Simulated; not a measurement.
# Ba2Er4Ni2O10, PBE: a self-consistent calculation at fixed positions

Program: an electronic-structure code (development build), plane waves with its own PAW datasets. The cell is a slab in vacuum. It was generated, and needn't be a real material.

## Input

Lengths are in Å, energies in eV and positions fractional. Keys for the starting density, mixing and convergence are left out.

```yaml
crystal:
  lattice:
    - [7.039537, 0.0, 0.0]
    - [2.763568, 5.401536, 0.0]
    - [0.0, 0.0, 19.461021]
  atoms:
    - { symbol: Ba, position: [0.083083, 0.967652, 0.108818] }
    - { symbol: Ba, position: [0.293323, 0.883687, 0.285439] }
    - { symbol: Er, position: [0.729637, 0.647087, 0.140278] }
    - { symbol: Er, position: [0.906526, 0.552084, 0.320482] }
    - { symbol: Er, position: [0.475496, 0.248152, 0.065902] }
    - { symbol: Er, position: [0.656829, 0.18154, 0.251402] }
    - { symbol: Ni, position: [0.016922, 0.494468, 0.012953] }
    - { symbol: Ni, position: [0.186105, 0.42005, 0.186851] }
    - { symbol: O, position: [0.464249, 0.043228, 0.168718] }
    - { symbol: O, position: [0.663798, 0.944934, 0.344689] }
    - { symbol: O, position: [0.457174, 0.539734, 0.163885] }
    - { symbol: O, position: [0.647012, 0.4196, 0.353134] }
    - { symbol: O, position: [0.730375, 0.871043, 0.045017] }
    - { symbol: O, position: [0.914357, 0.798577, 0.217474] }
    - { symbol: O, position: [0.743616, 0.379416, 0.045493] }
    - { symbol: O, position: [0.926941, 0.309705, 0.224271] }
    - { symbol: O, position: [0.117126, 0.45146, 0.106] }
    - { symbol: O, position: [0.292223, 0.353026, 0.278829] }
kpoints:
  mp_grid: { grid: [3, 4, 1], shift: [0.0, 0.5, 0.0] }
magnetization:
  spin_polarized: false
scf:
  occupations: { method: fermi_dirac }
  lower_state_search: "off"
hamiltonian:
  pseudopotentials: { kind: paw }
  xc: pbe
basis:
  ecutwfc: 420
```

## Result

- Free energy: -77605.8779 eV per cell, -4311.4377 eV per atom (its zero depends on the PAW datasets)
- Energy extrapolated to zero smearing: -77604.5820 eV per cell
- Valence electrons: 204
- k-points at the start of the run: 6
- Spin: not polarised

Electrons near each atom are the smooth valence density's integral over a sphere (radii in Å: Ba 1.40, Er 1.40, Ni 1.38, O 0.95). The spheres may overlap, only waves up to 11 Å⁻¹ are summed, and the values aren't ionic charges.

| Atom | Electrons |
|---|---|
| Ba 1 | 7.34 |
| Ba 2 | 7.31 |
| Er 3 | 20.00 |
| Er 4 | 19.95 |
| Er 5 | 20.00 |
| Er 6 | 19.96 |
| Ni 7 | 17.24 |
| Ni 8 | 18.46 |
| O 9 | 5.59 |
| O 10 | 5.49 |
| O 11 | 5.55 |
| O 12 | 5.42 |
| O 13 | 5.54 |
| O 14 | 5.58 |
| O 15 | 5.48 |
| O 16 | 5.58 |
| O 17 | 5.82 |
| O 18 | 5.58 |

Long-wave Fourier components of the smooth valence density, as its integral over the cell times exp(-iG·r), in electrons:

| h k l | d, Å | Re | Im |
|---|---|---|---|
| 0 0 1 | 19.461 | 70.5 | -145 |
| 0 0 2 | 9.730 | -39.9 | -52.7 |
| 0 0 3 | 6.487 | 12.2 | -4.83 |
| 1 0 0 | 6.267 | 5.12 | 30.2 |
| 1 0 1 | 5.965 | 23.6 | -0.45 |
| 1 0 -1 | 5.965 | -20.9 | -1.68 |
| 1 1 0 | 5.519 | -53.2 | 27.3 |
| 0 1 0 | 5.402 | -48.7 | -24.1 |
| 1 1 1 | 5.310 | -6.96 | 46.4 |
| 1 1 -1 | 5.310 | -42.9 | -15.8 |
| 1 0 2 | 5.269 | -6.34 | 3.39 |
| 1 0 -2 | 5.269 | 11.1 | -16.2 |
| 0 1 1 | 5.205 | -36.6 | 15.8 |
| 0 1 -1 | 5.205 | -5.32 | -41.5 |

This state isn't known to be the ground state.
